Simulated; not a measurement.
# LiCs2F6Ga, r2SCAN: a self-consistent calculation at fixed positions

Program: an electronic-structure code (development build), plane waves with its own PAW datasets. The cell is a slab in vacuum. It was generated, and needn't be a real material.

## Input

Lengths are in Å, energies in eV and positions fractional. Keys for the starting density, mixing and convergence are left out.

```yaml
crystal:
  lattice:
    - [5.252706, 0.0, 0.0]
    - [0.156594, -6.283824, 0.0]
    - [0.0, 0.0, 20.69957182]
  atoms:
    - { symbol: Li, position: [0.476688, 0.196748, 0.48377487] }
    - { symbol: Cs, position: [0.327453, 0.712522, 0.58936349] }
    - { symbol: Cs, position: [0.734795, 0.733931, 0.41063651] }
    - { symbol: F, position: [0.80874, 0.39529, 0.53327179] }
    - { symbol: F, position: [0.748629, 0.243319, 0.41103014] }
    - { symbol: F, position: [0.763742, 0.0157, 0.53071217] }
    - { symbol: F, position: [0.225877, 0.201608, 0.57631879] }
    - { symbol: F, position: [0.210306, 0.04011, 0.46626534] }
    - { symbol: F, position: [0.240637, 0.440394, 0.4521486] }
    - { symbol: Ga, position: [0.022192, 0.204698, 0.4982718] }
kpoints:
  mp_grid: { grid: [4, 3, 1], shift: [0.0, 0.5, 0.0] }
magnetization:
  spin_polarized: false
scf:
  occupations: { method: fermi_dirac }
  lower_state_search: "off"
hamiltonian:
  pseudopotentials: { kind: paw }
  xc: r2scan
efield:
  axis: 3
  dipole_correction: true
  amplitude: -0.158
basis:
  ecutwfc: 500
```

## Result

- Free energy: -20235.8126 eV per cell, -2023.5813 eV per atom (its zero depends on the PAW datasets)
- Energy extrapolated to zero smearing: -20235.8126 eV per cell
- Valence electrons: 76
- k-points at the start of the run: 7
- Spin: not polarised

Electrons near each atom are the smooth valence density's integral over a sphere (radii in Å: Li 1.40, Cs 1.40, F 0.96, Ga 1.40). The spheres may overlap, only waves up to 11 Å⁻¹ are summed, and the values aren't ionic charges.

| Atom | Electrons |
|---|---|
| Li 1 | 3.56 |
| Cs 2 | 6.66 |
| Cs 3 | 6.67 |
| F 4 | 6.78 |
| F 5 | 6.69 |
| F 6 | 6.74 |
| F 7 | 6.73 |
| F 8 | 6.96 |
| F 9 | 6.71 |
| Ga 10 | 14.19 |

Long-wave Fourier components of the smooth valence density, as its integral over the cell times exp(-iG·r), in electrons:

| h k l | d, Å | Re | Im |
|---|---|---|---|
| 0 0 1 | 20.700 | -70.0 | -1.69 |
| 0 0 2 | 10.350 | 54.0 | 2.75 |
| 0 0 3 | 6.900 | -33.6 | -2.82 |
| 0 1 0 | 6.284 | 5.67 | -22.8 |
| 0 1 1 | 6.013 | -6.85 | 23.6 |
| 0 1 -1 | 6.013 | -4.83 | 21.7 |
| 0 1 2 | 5.371 | 7.75 | -23.6 |
| 0 1 -2 | 5.371 | 4.70 | -20.2 |
| 1 0 0 | 5.251 | 11.1 | -1.25 |
| 0 0 4 | 5.175 | 14.9 | 1.96 |
| 1 0 1 | 5.090 | -4.84 | 1.05 |
| 1 0 -1 | 5.090 | -17.9 | 1.83 |
| 1 0 2 | 4.683 | 2.74 | -1.39 |
| 1 0 -2 | 4.683 | 21.2 | -2.30 |

This state isn't known to be the ground state.
